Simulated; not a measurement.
# Ba3MgNb2O9, BLYP: a self-consistent calculation at fixed positions

Program: an electronic-structure code (development build), plane waves with its own PAW datasets. The cell matches entry 4000398 of the Crystallography Open Database, at 1.013 times its volume per atom.

## Input

Lengths are in Å, energies in eV and positions fractional. Keys for the starting density, mixing and convergence are left out.

```yaml
crystal:
  lattice:
    - [5.800099, 0.0, 0.0]
    - [-2.900049, 5.023035, 0.0]
    - [0.0, 0.0, 7.117881]
  atoms:
    - { symbol: Ba, position: [0.33333, 0.66667, 0.66814] }
    - { symbol: Ba, position: [0.66667, 0.33333, 0.33186] }
    - { symbol: Ba, position: [0.0, 0.0, 0.0] }
    - { symbol: Mg, position: [0.0, 0.0, 0.5] }
    - { symbol: Nb, position: [0.33333, 0.66667, 0.17921] }
    - { symbol: Nb, position: [0.66667, 0.33333, 0.82079] }
    - { symbol: O, position: [0.5, 0.0, 0.0] }
    - { symbol: O, position: [0.0, 0.5, 0.0] }
    - { symbol: O, position: [0.5, 0.5, 0.0] }
    - { symbol: O, position: [0.17061, 0.34122, 0.3257] }
    - { symbol: O, position: [0.65878, 0.82939, 0.3257] }
    - { symbol: O, position: [0.17061, 0.82939, 0.3257] }
    - { symbol: O, position: [0.34122, 0.17061, 0.6743] }
    - { symbol: O, position: [0.82939, 0.65878, 0.6743] }
    - { symbol: O, position: [0.82939, 0.17061, 0.6743] }
kpoints:
  mp_grid: { grid: [4, 4, 3], shift: [0.0, 0.0, 0.5] }
magnetization:
  spin_polarized: false
scf:
  occupations: { method: gaussian, width: 0.1781 }
  lower_state_search: "off"
hamiltonian:
  pseudopotentials: { kind: paw }
  xc: blyp
basis:
  ecutwfc: 420
```

## Result

- Free energy: -34109.4472 eV per cell, -2273.9631 eV per atom (its zero depends on the PAW datasets)
- Energy extrapolated to zero smearing: -34109.4472 eV per cell
- Valence electrons: 120
- k-points at the start of the run: 9
- Spin: not polarised

Electrons near each atom are the smooth valence density's integral over a sphere (radii in Å: Ba 1.40, Mg 1.40, Nb 1.40, O 0.95). The spheres may overlap, only waves up to 11 Å⁻¹ are summed, and the values aren't ionic charges.

| Atom | Electrons |
|---|---|
| Ba 1 | 7.40 |
| Ba 2 | 7.40 |
| Ba 3 | 7.40 |
| Mg 4 | 9.51 |
| Nb 5 | 11.96 |
| Nb 6 | 11.96 |
| O 7 | 5.74 |
| O 8 | 5.74 |
| O 9 | 5.74 |
| O 10 | 5.74 |
| O 11 | 5.74 |
| O 12 | 5.74 |
| O 13 | 5.74 |
| O 14 | 5.74 |
| O 15 | 5.74 |

Long-wave Fourier components of the smooth valence density, as its integral over the cell times exp(-iG·r), in electrons:

| h k l | d, Å | Re | Im |
|---|---|---|---|
| 0 0 1 | 7.118 | 2.06 | 0.00 |
| 1 -1 0 | 5.023 | -2.20 | 0.00 |
| 0 1 0 | 5.023 | -2.20 | 0.00 |
| 1 0 0 | 5.023 | -2.20 | 0.00 |
| 1 -1 1 | 4.104 | 3.08 | 0.00 |
| 1 -1 -1 | 4.104 | -24.9 | 0.00 |
| 0 1 1 | 4.104 | 3.08 | 0.00 |
| 0 1 -1 | 4.104 | -24.9 | 0.00 |
| 1 0 1 | 4.104 | -24.9 | 0.00 |
| 1 0 -1 | 4.104 | 3.08 | 0.00 |
| 0 0 2 | 3.559 | -4.82 | 0.00 |
| 0 1 2 | 2.904 | 16.1 | 0.00 |
| 0 1 -2 | 2.904 | 2.65 | 0.00 |
| 1 0 2 | 2.904 | 2.65 | 0.00 |

This state isn't known to be the ground state.
